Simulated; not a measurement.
# Os7Zr4, a composed functional: a self-consistent calculation at fixed positions

Program: an electronic-structure code (development build), plane waves with its own PAW datasets. The cell is a crystal's, with a point defect. It was generated, and needn't be a real material.

## Input

Lengths are in Å, energies in eV and positions fractional. Keys for the starting density, mixing and convergence are left out.

```yaml
crystal:
  lattice:
    - [5.151738, -0.026394, 0.071227]
    - [-2.598727, 4.546406, -0.150924]
    - [0.117033, -0.218776, 8.507433]
  atoms:
    - { symbol: Os, position: [0.841622, 0.659144, 0.256959] }
    - { symbol: Os, position: [0.189372, 0.845688, 0.753509] }
    - { symbol: Os, position: [0.3614, 0.160771, 0.247287] }
    - { symbol: Os, position: [0.160348, 0.31748, 0.750294] }
    - { symbol: Os, position: [0.824426, 0.159782, 0.253116] }
    - { symbol: Os, position: [0.669871, 0.832354, 0.746267] }
    - { symbol: Zr, position: [0.348071, 0.663041, 0.060645] }
    - { symbol: Zr, position: [0.66481, 0.333675, 0.558292] }
    - { symbol: Zr, position: [0.342796, 0.654783, 0.434581] }
    - { symbol: Zr, position: [0.6498, 0.339864, 0.94585] }
    - { symbol: Os, position: [0.988293, 0.988998, 0.007827] }
kpoints:
  mp_grid: { grid: [4, 4, 2], shift: [0.0, 0.0, 0.5] }
magnetization:
  spin_polarized: false
scf:
  occupations: { method: fermi_dirac }
  lower_state_search: "off"
hamiltonian:
  pseudopotentials: { kind: paw }
  xc: { exchange: r2scan, correlation: pbesol }
basis:
  ecutwfc: 500
```

## Result

- Free energy: -96682.7203 eV per cell, -8789.3382 eV per atom (its zero depends on the PAW datasets)
- Energy extrapolated to zero smearing: -96682.5847 eV per cell
- Valence electrons: 160
- k-points at the start of the run: 16
- Spin: not polarised

Electrons near each atom are the smooth valence density's integral over a sphere (radii in Å: Os 1.40, Zr 1.40). The spheres may overlap, only waves up to 11 Å⁻¹ are summed, and the values aren't ionic charges.

| Atom | Electrons |
|---|---|
| Os 1 | 15.09 |
| Os 2 | 15.08 |
| Os 3 | 15.20 |
| Os 4 | 15.03 |
| Os 5 | 15.21 |
| Os 6 | 15.08 |
| Zr 7 | 10.07 |
| Zr 8 | 9.98 |
| Zr 9 | 9.98 |
| Zr 10 | 10.06 |
| Os 11 | 15.21 |

Long-wave Fourier components of the smooth valence density, as its integral over the cell times exp(-iG·r), in electrons:

| h k l | d, Å | Re | Im |
|---|---|---|---|
| 0 0 1 | 8.497 | 14.3 | -1.58 |
| 0 1 0 | 4.529 | 8.85 | -0.19 |
| 1 -1 0 | 4.495 | 7.49 | -1.45 |
| 1 0 0 | 4.460 | 3.00 | 1.90 |
| 0 0 2 | 4.248 | -35.7 | -0.02 |
| 0 1 -1 | 4.084 | 20.9 | -0.57 |
| 1 -1 1 | 4.056 | 0.85 | 2.34 |
| 1 0 -1 | 3.951 | -1.84 | -1.38 |
| 1 0 1 | 3.946 | 22.1 | 0.01 |
| 0 1 1 | 3.914 | 2.50 | 1.99 |
| 1 -1 -1 | 3.895 | 22.5 | -3.74 |
| 0 1 -2 | 3.180 | -10.4 | 2.37 |
| 1 -1 2 | 3.166 | -4.14 | 0.19 |
| 1 0 -2 | 3.078 | -7.94 | 0.67 |

This state isn't known to be the ground state.
